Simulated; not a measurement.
# Fe2O6Sr2, LDA: a self-consistent calculation at fixed positions

Program: an electronic-structure code (development build), plane waves with its own PAW datasets. The cell is a known structure type with other elements put in, at an estimated volume. It was generated, and needn't be a real material.

## Input

Lengths are in Å, energies in eV and positions fractional. Keys for the starting density, mixing and convergence are left out.

```yaml
crystal:
  lattice:
    - [3.9622079, 0.0, 0.0]
    - [0.0, 3.9622079, 0.0]
    - [0.0, 0.0, 7.9244158]
  atoms:
    - { symbol: Fe, position: [0.0, 0.0, 0.0], spin: 4.0 }
    - { symbol: Fe, position: [0.0, 0.0, 0.5], spin: 4.0 }
    - { symbol: O, position: [0.5, 0.0, 0.0] }
    - { symbol: O, position: [0.5, 0.0, 0.5] }
    - { symbol: O, position: [0.0, 0.5, 0.0] }
    - { symbol: O, position: [0.0, 0.5, 0.5] }
    - { symbol: O, position: [0.0, 0.0, 0.25] }
    - { symbol: O, position: [0.0, 0.0, 0.75] }
    - { symbol: Sr, position: [0.5, 0.5, 0.25] }
    - { symbol: Sr, position: [0.5, 0.5, 0.75] }
kpoints:
  mp_grid: { grid: [5, 5, 3], shift: [0.0, 0.0, 0.0] }
magnetization:
  spin_polarized: true
scf:
  occupations: { method: fermi_dirac, width: 0.0294 }
hamiltonian:
  pseudopotentials: { kind: paw }
  xc: lda
basis:
  ecutwfc: 420
```

## Result

- Free energy: -19064.6647 eV per cell, -1906.4665 eV per atom (its zero depends on the PAW datasets)
- Energy extrapolated to zero smearing: -19064.6599 eV per cell
- Valence electrons: 88
- k-points at the start of the run: 12
- Spin: collinear
- Total spin moment of the cell: about 7.5 μB

Electrons near each atom are the smooth valence density's integral over a sphere (radii in Å: Fe 1.40, O 0.95, Sr 1.40). The spheres may overlap, only waves up to 11 Å⁻¹ are summed, and the values aren't ionic charges. The spin moments are the program's own, from other spheres that don't overlap.

| Atom | Electrons | Spin moment, μB |
|---|---|---|
| Fe 1 | 16.15 | 2.87 |
| Fe 2 | 16.15 | 2.87 |
| O 3 | 5.58 | 0.18 |
| O 4 | 5.58 | 0.18 |
| O 5 | 5.58 | 0.18 |
| O 6 | 5.58 | 0.18 |
| O 7 | 5.58 | 0.20 |
| O 8 | 5.58 | 0.20 |
| Sr 9 | 8.01 | 0.01 |
| Sr 10 | 8.01 | 0.01 |

Long-wave Fourier components of the smooth valence density, as its integral over the cell times exp(-iG·r), in electrons:

| h k l | d, Å | Re | Im |
|---|---|---|---|
| 0 0 2 | 3.962 | 23.4 | 0.00 |
| 0 1 0 | 3.962 | 23.4 | 0.00 |
| 1 0 0 | 3.962 | 23.4 | 0.00 |
| 0 1 2 | 2.802 | 21.4 | 0.00 |
| 0 1 -2 | 2.802 | 21.4 | 0.00 |
| 1 0 2 | 2.802 | 21.4 | 0.00 |
| 1 0 -2 | 2.802 | 21.4 | 0.00 |
| 1 1 0 | 2.802 | 21.4 | 0.00 |
| 1 -1 0 | 2.802 | 21.4 | 0.00 |
| 1 1 2 | 2.288 | -8.61 | 0.00 |
| 1 1 -2 | 2.288 | -8.61 | 0.00 |
| 1 -1 2 | 2.288 | -8.61 | 0.00 |
| 1 -1 -2 | 2.288 | -8.61 | 0.00 |
| 0 0 4 | 1.981 | 38.5 | 0.00 |

This state isn't known to be the ground state.
